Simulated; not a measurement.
# AlS2Li, HSE06: a self-consistent calculation at fixed positions

Program: an electronic-structure code (development build), plane waves with its own PAW datasets. The cell is a known structure type with other elements put in, at an estimated volume. It was generated, and needn't be a real material.

## Input

Lengths are in Å, energies in eV and positions fractional. Keys for the starting density, mixing and convergence are left out.

```yaml
crystal:
  lattice:
    - [1.745319, 3.022977, 0.0]
    - [-1.745319, 3.022977, 0.0]
    - [0.0, 0.0, 6.080335]
  atoms:
    - { symbol: Al, position: [0.0, 0.0, 0.0] }
    - { symbol: S, position: [0.3333, 0.3334, 0.2247] }
    - { symbol: S, position: [0.6667, 0.6666, 0.7753] }
    - { symbol: Li, position: [0.0, 0.0, 0.5] }
kpoints:
  mp_grid: { grid: [4, 4, 2], shift: [0, 0, 0] }
magnetization:
  spin_polarized: false
scf:
  occupations: { method: fermi_dirac }
hamiltonian:
  pseudopotentials: { kind: paw }
  xc: hse06
basis:
  ecutwfc: 420
```

## Result

The hybrid ran on the mesh above. Its free energy and density were then corrected to a 6×6×3 mesh, by adding the change that a PBE run showed between the two meshes.

- Free energy: -2553.0662 eV per cell, -638.2665 eV per atom (its zero depends on the PAW datasets)
- Valence electrons: 18
- k-points at the start of the run: 14
- Spin: not polarised

Electrons near each atom are the smooth valence density's integral over a sphere (radii in Å: Al 1.40, S 1.32, Li 1.40). The spheres may overlap, only waves up to 11 Å⁻¹ are summed, and the values aren't ionic charges.

| Atom | Electrons |
|---|---|
| Al 1 | 2.26 |
| S 2 | 5.49 |
| S 3 | 5.49 |
| Li 4 | 2.70 |

Long-wave Fourier components of the smooth valence density, as the integral over the cell of the density times exp(-iG·r), in electrons:

| h k l | d, Å | Re | Im |
|---|---|---|---|
| 0 0 1 | 6.080 | 1.01 | 0.00 |
| 0 0 2 | 3.040 | -2.90 | 0.00 |
| 0 1 0 | 3.023 | -0.42 | 0.00 |
| 1 0 0 | 3.023 | -0.42 | 0.00 |
| 1 1 0 | 3.023 | -0.42 | 0.00 |
| 0 1 1 | 2.707 | -5.61 | 0.00 |
| 0 1 -1 | 2.707 | 1.90 | 0.00 |
| 1 0 1 | 2.707 | -5.61 | 0.00 |
| 1 0 -1 | 2.707 | 1.90 | 0.00 |
| 1 1 1 | 2.707 | 1.90 | 0.00 |
| 1 1 -1 | 2.707 | -5.61 | 0.00 |
| 0 1 2 | 2.144 | 1.81 | 0.00 |
| 0 1 -2 | 2.144 | 3.08 | 0.00 |
| 1 0 2 | 2.144 | 1.80 | 0.00 |

This state isn't known to be the ground state.
